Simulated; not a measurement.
# RuN, PBE +U with spin-orbit coupling: a self-consistent calculation at fixed positions

Program: an electronic-structure code (development build), plane waves with its own PAW datasets. The cell is a known structure type with other elements put in, at an estimated volume. It was generated, and needn't be a real material.

## Input

Lengths are in Å, energies in eV and positions fractional. Keys for the starting density, mixing and convergence are left out.

```yaml
crystal:
  lattice:
    - [0.0, 2.13517891, 2.13517891]
    - [2.13517891, 0.0, 2.13517891]
    - [2.13517891, 2.13517891, 0.0]
  atoms:
    - { symbol: Ru, position: [0.0, 0.0, 0.0] }
    - { symbol: "N", position: [0.5, 0.5, 0.5] }
kpoints:
  mp_grid: { grid: [7, 7, 7], shift: [0.0, 0.0, 0.0] }
magnetization:
  noncollinear: true
  spin_orbit: true
scf:
  occupations: { method: fermi_dirac }
hamiltonian:
  pseudopotentials: { kind: paw_fr }
  xc: pbe
  hubbard:
    projectors: all-electron-ortho-atomic
    sites: [{ species: Ru, l: d, u_eff: 3.54 }]
basis:
  ecutwfc: 420
```

## Result

- Free energy: -6259.3491 eV per cell, -3129.6745 eV per atom (its zero depends on the PAW datasets)
- Energy extrapolated to zero smearing: -6259.3049 eV per cell
- Valence electrons: 21
- k-points at the start of the run: 20
- Spin: spinor wavefunctions, with every site's spin moment under 0.01 μB

Electrons near each atom are the smooth valence density's integral over a sphere (radii in Å: Ru 1.40, N 1.02). The spheres may overlap, only waves up to 11 Å⁻¹ are summed, and the values aren't ionic charges.

| Atom | Electrons |
|---|---|
| Ru 1 | 15.52 |
| N 2 | 4.97 |

Eigenvalues of the Hubbard occupation matrices (spin and orbital together):

- Ru 1 4d: 0.42 0.42 0.42 0.42 0.77 0.77 0.92 0.92 0.92 0.92

Long-wave Fourier components of the smooth valence density, as its integral over the cell times exp(-iG·r), in electrons:

| h k l | d, Å | Re | Im |
|---|---|---|---|
| 0 0 1 | 2.466 | 5.10 | 0.00 |
| 0 1 0 | 2.466 | 5.10 | 0.00 |
| 1 0 0 | 2.466 | 5.10 | 0.00 |
| 1 1 1 | 2.466 | 5.10 | 0.00 |
| 0 1 1 | 2.135 | 8.69 | 0.00 |
| 1 0 1 | 2.135 | 8.69 | 0.00 |
| 1 1 0 | 2.135 | 8.69 | 0.00 |
| 0 1 -1 | 1.510 | 4.26 | 0.00 |
| 1 0 -1 | 1.510 | 4.26 | 0.00 |
| 1 1 2 | 1.510 | 4.26 | 0.00 |
| 1 2 1 | 1.510 | 4.26 | 0.00 |
| 1 -1 0 | 1.510 | 4.26 | 0.00 |
| 2 1 1 | 1.510 | 4.26 | 0.00 |
| 0 1 2 | 1.288 | 1.25 | 0.00 |

A later search on this cell and these settings reached a state 79 meV per atom lower, so the state above isn't the ground state.
